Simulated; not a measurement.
# Cu6S8P2, a composed functional: a self-consistent calculation at fixed positions

Program: an electronic-structure code (development build), plane waves with its own PAW datasets. The cell is strained, with displaced atoms. It was generated, and needn't be a real material.

## Input

Lengths are in Å, energies in eV and positions fractional. Keys for the starting density, mixing and convergence are left out.

```yaml
crystal:
  lattice:
    - [6.513675, -0.051561, 0.092479]
    - [-0.059303, 7.370534, 0.036569]
    - [0.088471, 0.030417, 6.357739]
  atoms:
    - { symbol: Cu, position: [0.164163, 0.981213, 0.527653] }
    - { symbol: Cu, position: [0.8464, 0.486374, 0.011191] }
    - { symbol: S, position: [0.33748, 0.271153, 0.373063] }
    - { symbol: S, position: [0.675682, 0.264358, 0.871024] }
    - { symbol: S, position: [0.680866, 0.766259, 0.868547] }
    - { symbol: S, position: [0.32287, 0.736283, 0.339474] }
    - { symbol: P, position: [0.830423, 0.976827, 0.982484] }
    - { symbol: P, position: [0.204726, 0.505598, 0.496307] }
    - { symbol: Cu, position: [0.299895, 0.261568, 0.968505] }
    - { symbol: Cu, position: [0.670671, 0.251218, 0.495085] }
    - { symbol: Cu, position: [0.667724, 0.733075, 0.516076] }
    - { symbol: Cu, position: [0.330601, 0.74804, 0.994839] }
    - { symbol: S, position: [0.867394, 0.014473, 0.360139] }
    - { symbol: S, position: [0.165671, 0.505949, 0.841663] }
    - { symbol: S, position: [0.151889, 0.994156, 0.894476] }
    - { symbol: S, position: [0.861795, 0.481185, 0.362954] }
kpoints:
  mp_grid: { grid: [3, 3, 3], shift: [0.0, 0.0, 0.5] }
magnetization:
  spin_polarized: false
scf:
  occupations: { method: fermi_dirac }
  lower_state_search: "off"
hamiltonian:
  pseudopotentials: { kind: paw }
  xc: { exchange: b88, correlation: pbe }
basis:
  ecutwfc: 420
```

## Result

- Free energy: -48566.7399 eV per cell, -3035.4212 eV per atom (its zero depends on the PAW datasets)
- Energy extrapolated to zero smearing: -48566.7043 eV per cell
- Valence electrons: 172
- k-points at the start of the run: 14
- Spin: not polarised

Electrons near each atom are the smooth valence density's integral over a sphere (radii in Å: Cu 1.40, S 1.32, P 1.39). The spheres may overlap, only waves up to 11 Å⁻¹ are summed, and the values aren't ionic charges.

| Atom | Electrons |
|---|---|
| Cu 1 | 18.56 |
| Cu 2 | 18.76 |
| S 3 | 5.44 |
| S 4 | 5.33 |
| S 5 | 5.62 |
| S 6 | 5.54 |
| P 7 | 4.84 |
| P 8 | 4.91 |
| Cu 9 | 18.65 |
| Cu 10 | 18.69 |
| Cu 11 | 18.39 |
| Cu 12 | 18.80 |
| S 13 | 5.30 |
| S 14 | 5.52 |
| S 15 | 5.53 |
| S 16 | 5.38 |

Long-wave Fourier components of the smooth valence density, as the integral over the cell of the density times exp(-iG·r), in electrons:

| h k l | d, Å | Re | Im |
|---|---|---|---|
| 0 1 0 | 7.370 | -4.75 | 0.49 |
| 1 0 0 | 6.511 | -6.23 | -2.88 |
| 0 0 1 | 6.356 | 0.76 | 6.50 |
| 1 -1 0 | 4.919 | -0.67 | -19.1 |
| 1 1 0 | 4.841 | 4.74 | -24.5 |
| 0 1 1 | 4.837 | -25.1 | 2.72 |
| 0 1 -1 | 4.789 | -24.5 | -4.95 |
| 1 0 1 | 4.614 | 8.64 | -26.5 |
| 1 0 -1 | 4.485 | -0.30 | -23.6 |
| 1 -1 1 | 3.918 | -12.1 | 13.0 |
| 1 1 1 | 3.903 | -16.8 | -5.75 |
| 1 -1 -1 | 3.863 | -14.8 | -0.40 |
| 1 1 -1 | 3.801 | -17.4 | 1.19 |
| 0 2 0 | 3.685 | -27.1 | 7.57 |

This state isn't known to be the ground state.
